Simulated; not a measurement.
# Y2C2, a composed functional: a self-consistent calculation at fixed positions

Program: an electronic-structure code (development build), plane waves with its own PAW datasets. The cell is a known structure type with other elements put in, at an estimated volume. It was generated, and needn't be a real material.

## Input

Lengths are in Å, energies in eV and positions fractional. Keys for the starting density, mixing and convergence are left out.

```yaml
crystal:
  lattice:
    - [3.843833, 0.0, 0.0]
    - [1.921916, -5.063668, 0.0]
    - [0.0, 0.0, -3.827493]
  atoms:
    - { symbol: "Y", position: [0.6456, 0.7088, 0.75] }
    - { symbol: "Y", position: [0.3544, 0.2912, 0.25] }
    - { symbol: C, position: [0.9224, 0.1552, 0.75] }
    - { symbol: C, position: [0.0776, 0.8448, 0.25] }
kpoints:
  mp_grid: { grid: [3, 2, 3], shift: [0, 0, 0] }
magnetization:
  spin_polarized: false
scf:
  occupations: { method: gaussian, width: 0.1241 }
hamiltonian:
  pseudopotentials: { kind: paw }
  xc: { preset: r2scan0, exx: 0.329 }
basis:
  ecutwfc: 500
```

## Result

The hybrid ran on the mesh above. Its free energy and density were then corrected to a 5×4×5 mesh, by adding the change that an r2SCAN run showed between the two meshes.

- Free energy: -8218.2816 eV per cell, -2054.5704 eV per atom (its zero depends on the PAW datasets)
- Valence electrons: 30
- k-points at the start of the run: 8
- Spin: not polarised

Electrons near each atom are the smooth valence density's integral over a sphere (radii in Å: Y 1.40, C 1.06). The spheres may overlap, only waves up to 11 Å⁻¹ are summed, and the values aren't ionic charges.

| Atom | Electrons |
|---|---|
| Y 1 | 8.75 |
| Y 2 | 8.75 |
| C 3 | 3.28 |
| C 4 | 3.28 |

Long-wave Fourier components of the smooth valence density, as its integral over the cell times exp(-iG·r), in electrons:

| h k l | d, Å | Re | Im |
|---|---|---|---|
| 0 1 0 | 5.064 | -0.36 | 0.00 |
| 1 0 0 | 3.594 | -2.74 | 0.00 |
| 1 1 0 | 3.594 | -2.75 | 0.00 |
| 0 1 1 | 3.053 | -6.24 | 0.00 |
| 0 1 -1 | 3.053 | 6.24 | 0.00 |
| 1 0 1 | 2.620 | -8.71 | 0.00 |
| 1 0 -1 | 2.620 | 8.71 | 0.00 |
| 1 1 1 | 2.620 | 8.72 | 0.00 |
| 1 1 -1 | 2.620 | -8.72 | 0.00 |
| 1 -1 0 | 2.537 | 7.98 | 0.00 |
| 1 2 0 | 2.537 | 8.00 | 0.00 |
| 0 2 0 | 2.532 | -8.92 | 0.00 |
| 1 2 1 | 2.114 | 4.81 | 0.00 |
| 1 2 -1 | 2.114 | -4.81 | 0.00 |

This state isn't known to be the ground state.
